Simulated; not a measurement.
# S8Os2P2Na2, a composed functional: a self-consistent calculation at fixed positions

Program: an electronic-structure code (development build), plane waves with its own PAW datasets. The cell is a known structure type with other elements put in, at an estimated volume. It was generated, and needn't be a real material.

## Input

Lengths are in Å, energies in eV and positions fractional. Keys for the starting density, mixing and convergence are left out.

```yaml
crystal:
  lattice:
    - [0.0, 7.253448, 0.0]
    - [7.253448, 0.0, 0.0]
    - [3.626724, 3.626724, -6.070249]
  atoms:
    - { symbol: S, position: [0.29176, 0.491, 0.71724] }
    - { symbol: S, position: [0.491, 0.991, 0.71724] }
    - { symbol: S, position: [0.991, 0.79176, 0.71724] }
    - { symbol: S, position: [0.79176, 0.29176, 0.71724] }
    - { symbol: S, position: [0.20824, 0.70824, 0.28276] }
    - { symbol: S, position: [0.009, 0.20824, 0.28276] }
    - { symbol: S, position: [0.509, 0.009, 0.28276] }
    - { symbol: S, position: [0.70824, 0.509, 0.28276] }
    - { symbol: Os, position: [0.0, 0.5, 0.0] }
    - { symbol: Os, position: [0.5, 0.0, 0.0] }
    - { symbol: P, position: [0.25, 0.75, 0.5] }
    - { symbol: P, position: [0.75, 0.25, 0.5] }
    - { symbol: Na, position: [0.25, 0.25, 0.5] }
    - { symbol: Na, position: [0.75, 0.75, 0.5] }
kpoints:
  mp_grid: { grid: [3, 3, 3], shift: [0.0, 0.0, 0.0] }
magnetization:
  spin_polarized: false
scf:
  occupations: { method: fermi_dirac }
  lower_state_search: "off"
hamiltonian:
  pseudopotentials: { kind: paw }
  xc: { exchange: rpbe, correlation: vwn5 }
basis:
  ecutwfc: 420
```

## Result

- Free energy: -34907.0564 eV per cell, -2493.3612 eV per atom (its zero depends on the PAW datasets)
- Energy extrapolated to zero smearing: -34906.8501 eV per cell
- Valence electrons: 108
- k-points at the start of the run: 6
- Spin: not polarised

Electrons near each atom are the smooth valence density's integral over a sphere (radii in Å: S 1.32, Os 1.40, P 1.39, Na 1.40). The spheres may overlap, only waves up to 11 Å⁻¹ are summed, and the values aren't ionic charges.

| Atom | Electrons |
|---|---|
| S 1 | 5.65 |
| S 2 | 5.65 |
| S 3 | 5.65 |
| S 4 | 5.65 |
| S 5 | 5.65 |
| S 6 | 5.65 |
| S 7 | 5.65 |
| S 8 | 5.65 |
| Os 9 | 15.01 |
| Os 10 | 15.01 |
| P 11 | 5.77 |
| P 12 | 5.77 |
| Na 13 | 8.18 |
| Na 14 | 8.18 |

Long-wave Fourier components of the smooth valence density, as its integral over the cell times exp(-iG·r), in electrons:

| h k l | d, Å | Re | Im |
|---|---|---|---|
| 0 0 1 | 6.070 | -4.09 | 0.00 |
| 1 1 1 | 5.129 | -29.6 | 0.00 |
| 1 -1 0 | 5.129 | -29.6 | 0.00 |
| 1 1 0 | 3.918 | -29.9 | 0.00 |
| 1 1 2 | 3.918 | -29.9 | 0.00 |
| 1 -1 1 | 3.918 | -29.9 | 0.00 |
| 1 -1 -1 | 3.918 | -29.9 | 0.00 |
| 0 2 1 | 3.627 | 31.7 | 0.00 |
| 2 0 1 | 3.627 | 31.7 | 0.00 |
| 1 2 1 | 3.134 | 10.8 | 0.00 |
| 1 2 2 | 3.134 | 10.8 | 0.00 |
| 1 -2 0 | 3.134 | -10.8 | 0.00 |
| 1 -2 -1 | 3.134 | -10.8 | 0.00 |
| 2 1 1 | 3.134 | -10.8 | 0.00 |

This state isn't known to be the ground state.
